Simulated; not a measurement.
# Cu2Sc2O4, revPBE0: a self-consistent calculation at fixed positions

Program: an electronic-structure code (development build), plane waves with its own PAW datasets. The cell matches entry 4000165 of the Crystallography Open Database, at 0.988 times its volume per atom.

## Input

Lengths are in Å, energies in eV and positions fractional. Keys for the starting density, mixing and convergence are left out.

```yaml
crystal:
  lattice:
    - [1.609386, 2.787538, 0.0]
    - [-1.609386, 2.787538, 0.0]
    - [0.0, 0.0, 11.373031]
  atoms:
    - { symbol: Cu, position: [0.3333, 0.3334, 0.25] }
    - { symbol: Cu, position: [0.6666, 0.6667, 0.75] }
    - { symbol: Sc, position: [0.0, 0.0, 0.0] }
    - { symbol: Sc, position: [0.0, 0.0, 0.5] }
    - { symbol: O, position: [0.3333, 0.3334, 0.08976] }
    - { symbol: O, position: [0.6666, 0.6667, 0.58976] }
    - { symbol: O, position: [0.3333, 0.3334, 0.41024] }
    - { symbol: O, position: [0.6667, 0.6667, 0.91024] }
kpoints:
  mp_grid: { grid: [4, 4, 1], shift: [0, 0, 0] }
magnetization:
  spin_polarized: false
scf:
  occupations: { method: methfessel_paxton, width: 0.2633 }
hamiltonian:
  pseudopotentials: { kind: paw }
  xc: revpbe0
basis:
  ecutwfc: 420
```

## Result

The hybrid ran on the mesh above. Its free energy and density were then corrected to a 6×6×2 mesh, by adding the change that a revPBE run showed between the two meshes.

- Free energy: -19814.2665 eV per cell, -2476.7833 eV per atom (its zero depends on the PAW datasets)
- Valence electrons: 84
- k-points at the start of the run: 10
- Spin: not polarised

Electrons near each atom are the smooth valence density's integral over a sphere (radii in Å: Cu 1.40, Sc 1.40, O 0.95). The spheres may overlap, only waves up to 11 Å⁻¹ are summed, and the values aren't ionic charges.

| Atom | Electrons |
|---|---|
| Cu 1 | 19.08 |
| Cu 2 | 19.08 |
| Sc 3 | 9.88 |
| Sc 4 | 9.88 |
| O 5 | 5.84 |
| O 6 | 5.84 |
| O 7 | 5.84 |
| O 8 | 5.84 |

Long-wave Fourier components of the smooth valence density, as its integral over the cell times exp(-iG·r), in electrons:

| h k l | d, Å | Re | Im |
|---|---|---|---|
| 0 0 2 | 5.686 | -7.24 | 0.00 |
| 0 0 4 | 2.843 | 29.5 | 0.00 |
| 0 1 0 | 2.788 | -11.1 | 0.01 |
| 1 0 0 | 2.788 | -11.1 | -0.01 |
| 1 1 0 | 2.788 | -11.1 | 0.00 |
| 0 1 1 | 2.707 | -31.9 | 0.01 |
| 0 1 -1 | 2.707 | 31.9 | -0.01 |
| 1 0 1 | 2.707 | -31.8 | -0.01 |
| 1 0 -1 | 2.707 | 31.9 | 0.01 |
| 1 1 1 | 2.707 | 31.9 | 0.00 |
| 1 1 -1 | 2.707 | -31.9 | 0.00 |
| 0 1 2 | 2.503 | 20.5 | 0.00 |
| 0 1 -2 | 2.503 | 20.5 | 0.00 |
| 1 0 2 | 2.503 | 20.5 | 0.01 |

This state isn't known to be the ground state.
